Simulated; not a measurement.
# Ge2Ag2Yb2, PBE: a self-consistent calculation at fixed positions

Program: an electronic-structure code (development build), plane waves with its own PAW datasets. The cell is a known structure type with other elements put in, then strained and with its atoms displaced. It was generated, and needn't be a real material.

## Input

Lengths are in Å, energies in eV and positions fractional. Keys for the starting density, mixing and convergence are left out.

```yaml
crystal:
  lattice:
    - [2.140091, 3.787176, 0.012455]
    - [-2.190508, 3.816284, 0.006216]
    - [0.010807, 0.018673, 7.602824]
  atoms:
    - { symbol: Ge, position: [0.431929, 0.341052, 0.481137] }
    - { symbol: Ge, position: [0.676706, 0.589243, 0.95725] }
    - { symbol: Ag, position: [0.367958, 0.274063, 0.964075] }
    - { symbol: Ag, position: [0.712939, 0.642801, 0.494711] }
    - { symbol: Yb, position: [0.084691, 0.917342, 0.21744] }
    - { symbol: Yb, position: [0.968609, 0.018568, 0.715666] }
kpoints:
  mp_grid: { grid: [5, 5, 3], shift: [0.5, 0.0, 0.0] }
magnetization:
  spin_polarized: false
scf:
  occupations: { method: fermi_dirac }
  lower_state_search: "off"
hamiltonian:
  pseudopotentials: { kind: paw }
  xc: pbe
basis:
  ecutwfc: 420
```

## Result

- Free energy: -51362.6293 eV per cell, -8560.4382 eV per atom (its zero depends on the PAW datasets)
- Energy extrapolated to zero smearing: -51362.4846 eV per cell
- Valence electrons: 114
- k-points at the start of the run: 38
- Spin: not polarised

Electrons near each atom are the smooth valence density's integral over a sphere (radii in Å: Ge 1.40, Ag 1.40, Yb 1.40). The spheres may overlap, only waves up to 11 Å⁻¹ are summed, and the values aren't ionic charges.

| Atom | Electrons |
|---|---|
| Ge 1 | 13.32 |
| Ge 2 | 13.18 |
| Ag 3 | 18.35 |
| Ag 4 | 18.40 |
| Yb 5 | 21.99 |
| Yb 6 | 22.12 |

Long-wave Fourier components of the smooth valence density, as its integral over the cell times exp(-iG·r), in electrons:

| h k l | d, Å | Re | Im |
|---|---|---|---|
| 0 0 1 | 7.603 | -1.06 | 5.27 |
| 1 1 0 | 3.801 | 19.4 | 1.08 |
| 0 0 2 | 3.801 | 13.8 | 0.35 |
| 0 1 0 | 3.785 | 7.94 | 0.60 |
| 1 0 0 | 3.741 | 6.03 | 2.94 |
| 1 1 1 | 3.407 | -3.00 | -1.57 |
| 1 1 -1 | 3.393 | -2.24 | 2.78 |
| 0 1 -1 | 3.388 | -8.45 | -7.95 |
| 0 1 1 | 3.388 | 14.4 | -7.39 |
| 1 0 1 | 3.364 | -13.9 | -12.5 |
| 1 0 -1 | 3.350 | 10.8 | -12.3 |
| 1 1 2 | 2.695 | -41.5 | -17.2 |
| 0 1 -2 | 2.682 | -51.9 | 8.11 |
| 0 1 2 | 2.682 | -40.0 | -27.8 |

This state isn't known to be the ground state.
